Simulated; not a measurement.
# SmO6Ba2Re, PBE: a self-consistent calculation at fixed positions

Program: an electronic-structure code (development build), plane waves with its own PAW datasets. The cell matches entry 1534221 of the Crystallography Open Database, at 0.989 times its volume per atom.

## Input

Lengths are in Å, energies in eV and positions fractional. Keys for the starting density, mixing and convergence are left out.

```yaml
crystal:
  lattice:
    - [0.0, 4.213425, 4.213425]
    - [4.213425, 0.0, 4.213425]
    - [4.213425, 4.213425, 0.0]
  atoms:
    - { symbol: Sm, position: [0.5, 0.5, 0.5] }
    - { symbol: O, position: [0.75, 0.25, 0.25] }
    - { symbol: O, position: [0.25, 0.75, 0.25] }
    - { symbol: O, position: [0.25, 0.75, 0.75] }
    - { symbol: O, position: [0.75, 0.25, 0.75] }
    - { symbol: O, position: [0.25, 0.25, 0.75] }
    - { symbol: O, position: [0.75, 0.75, 0.25] }
    - { symbol: Ba, position: [0.25, 0.25, 0.25] }
    - { symbol: Ba, position: [0.75, 0.75, 0.75] }
    - { symbol: Re, position: [0.0, 0.0, 0.0] }
kpoints:
  mp_grid: { grid: [4, 4, 4], shift: [0.0, 0.0, 0.0] }
magnetization:
  spin_polarized: false
scf:
  occupations: { method: fermi_dirac }
  lower_state_search: "off"
hamiltonian:
  pseudopotentials: { kind: paw }
  xc: pbe
basis:
  ecutwfc: 420
```

## Result

- Free energy: -34421.4521 eV per cell, -3442.1452 eV per atom (its zero depends on the PAW datasets)
- Energy extrapolated to zero smearing: -34421.1407 eV per cell
- Valence electrons: 87
- k-points at the start of the run: 8
- Spin: not polarised

Electrons near each atom are the smooth valence density's integral over a sphere (radii in Å: Sm 1.40, O 0.95, Ba 1.40, Re 1.40). The spheres may overlap, only waves up to 11 Å⁻¹ are summed, and the values aren't ionic charges.

| Atom | Electrons |
|---|---|
| Sm 1 | 14.46 |
| O 2 | 5.67 |
| O 3 | 5.67 |
| O 4 | 5.67 |
| O 5 | 5.67 |
| O 6 | 5.67 |
| O 7 | 5.67 |
| Ba 8 | 7.36 |
| Ba 9 | 7.36 |
| Re 10 | 13.61 |

Long-wave Fourier components of the smooth valence density, as its integral over the cell times exp(-iG·r), in electrons:

| h k l | d, Å | Re | Im |
|---|---|---|---|
| 0 0 1 | 4.865 | -0.74 | 0.00 |
| 0 1 0 | 4.865 | -0.74 | 0.00 |
| 1 0 0 | 4.865 | -0.74 | 0.00 |
| 1 1 1 | 4.865 | -0.74 | 0.00 |
| 0 1 1 | 4.213 | 21.4 | 0.00 |
| 1 0 1 | 4.213 | 21.4 | 0.00 |
| 1 1 0 | 4.213 | 21.4 | 0.00 |
| 0 1 -1 | 2.979 | 14.4 | 0.00 |
| 1 0 -1 | 2.979 | 14.4 | 0.00 |
| 1 1 2 | 2.979 | 14.4 | 0.00 |
| 1 2 1 | 2.979 | 14.4 | 0.00 |
| 1 -1 0 | 2.979 | 14.4 | 0.00 |
| 2 1 1 | 2.979 | 14.4 | 0.00 |
| 0 1 2 | 2.541 | -0.54 | 0.00 |

This state isn't known to be the ground state.
